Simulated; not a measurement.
# O2S2La2Cu2, PBE +U: a self-consistent calculation at fixed positions

Program: an electronic-structure code (development build), plane waves with its own PAW datasets. The cell is a slab in vacuum. It was generated, and needn't be a real material.

## Input

Lengths are in Å, energies in eV and positions fractional. Keys for the starting density, mixing and convergence are left out.

```yaml
crystal:
  lattice:
    - [8.951064, 0.0, 0.0]
    - [-0.197013, -5.702357, 0.0]
    - [0.0, 0.0, 18.62926363]
  atoms:
    - { symbol: O, position: [0.992426, 0.376249, 0.53973489] }
    - { symbol: O, position: [0.99534, 0.887036, 0.53769711] }
    - { symbol: S, position: [0.668352, 0.113757, 0.46072529] }
    - { symbol: S, position: [0.343372, 0.616255, 0.46326371] }
    - { symbol: La, position: [0.146962, 0.131265, 0.45627139] }
    - { symbol: La, position: [0.84028, 0.628958, 0.47171221] }
    - { symbol: Cu, position: [0.502062, 0.378866, 0.53645913], spin: 1.0 }
    - { symbol: Cu, position: [0.497013, 0.897504, 0.54372861], spin: -1.0 }
kpoints:
  mp_grid: { grid: [2, 3, 1], shift: [0.5, 0.5, 0.0] }
magnetization:
  spin_polarized: true
scf:
  occupations: { method: gaussian, width: 0.0502 }
hamiltonian:
  pseudopotentials: { kind: paw }
  xc: pbe
  hubbard:
    sites: [{ species: Cu, l: d, u_eff: 3.69 }]
    projectors: all-electron-ortho-atomic
efield:
  axis: 3
  dipole_correction: true
basis:
  ecutwfc: 420
```

## Result

- Free energy: -28688.7007 eV per cell, -3586.0876 eV per atom (its zero depends on the PAW datasets)
- Energy extrapolated to zero smearing: -28688.6962 eV per cell
- Valence electrons: 84
- k-points at the start of the run: 3
- Spin: collinear
- Total spin moment of the cell: about 0.0 μB

Electrons near each atom are the smooth valence density's integral over a sphere (radii in Å: O 0.95, S 1.32, La 1.40, Cu 1.40). The spheres may overlap, only waves up to 11 Å⁻¹ are summed, and the values aren't ionic charges. The spin moments are the program's own, from other spheres that don't overlap.

| Atom | Electrons | Spin moment, μB |
|---|---|---|
| O 1 | 5.41 | -0.34 |
| O 2 | 5.45 | -0.22 |
| S 3 | 5.15 | 0.01 |
| S 4 | 5.15 | 0.01 |
| La 5 | 8.09 | 0.04 |
| La 6 | 8.17 | 0.02 |
| Cu 7 | 18.16 | 0.01 |
| Cu 8 | 18.12 | 0.01 |

Long-wave Fourier components of the smooth valence density, as its integral over the cell times exp(-iG·r), in electrons:

| h k l | d, Å | Re | Im |
|---|---|---|---|
| 0 0 1 | 18.629 | -80.3 | 4.89 |
| 0 0 2 | 9.315 | 69.8 | -9.97 |
| 1 0 0 | 8.946 | -19.8 | 1.04 |
| 1 0 1 | 8.064 | 18.6 | -7.95 |
| 1 0 -1 | 8.064 | 19.6 | 5.70 |
| 1 0 2 | 6.452 | -16.1 | 14.2 |
| 1 0 -2 | 6.452 | -17.9 | -11.5 |
| 0 0 3 | 6.210 | -54.7 | 15.0 |
| 0 1 0 | 5.702 | 1.52 | -1.85 |
| 0 1 1 | 5.453 | -1.73 | 2.17 |
| 0 1 -1 | 5.453 | -0.68 | 1.37 |
| 1 0 3 | 5.101 | 12.7 | -19.2 |
| 1 0 -3 | 5.101 | 14.7 | 15.9 |
| 1 -1 0 | 4.886 | 1.99 | -2.90 |

This state isn't known to be the ground state.
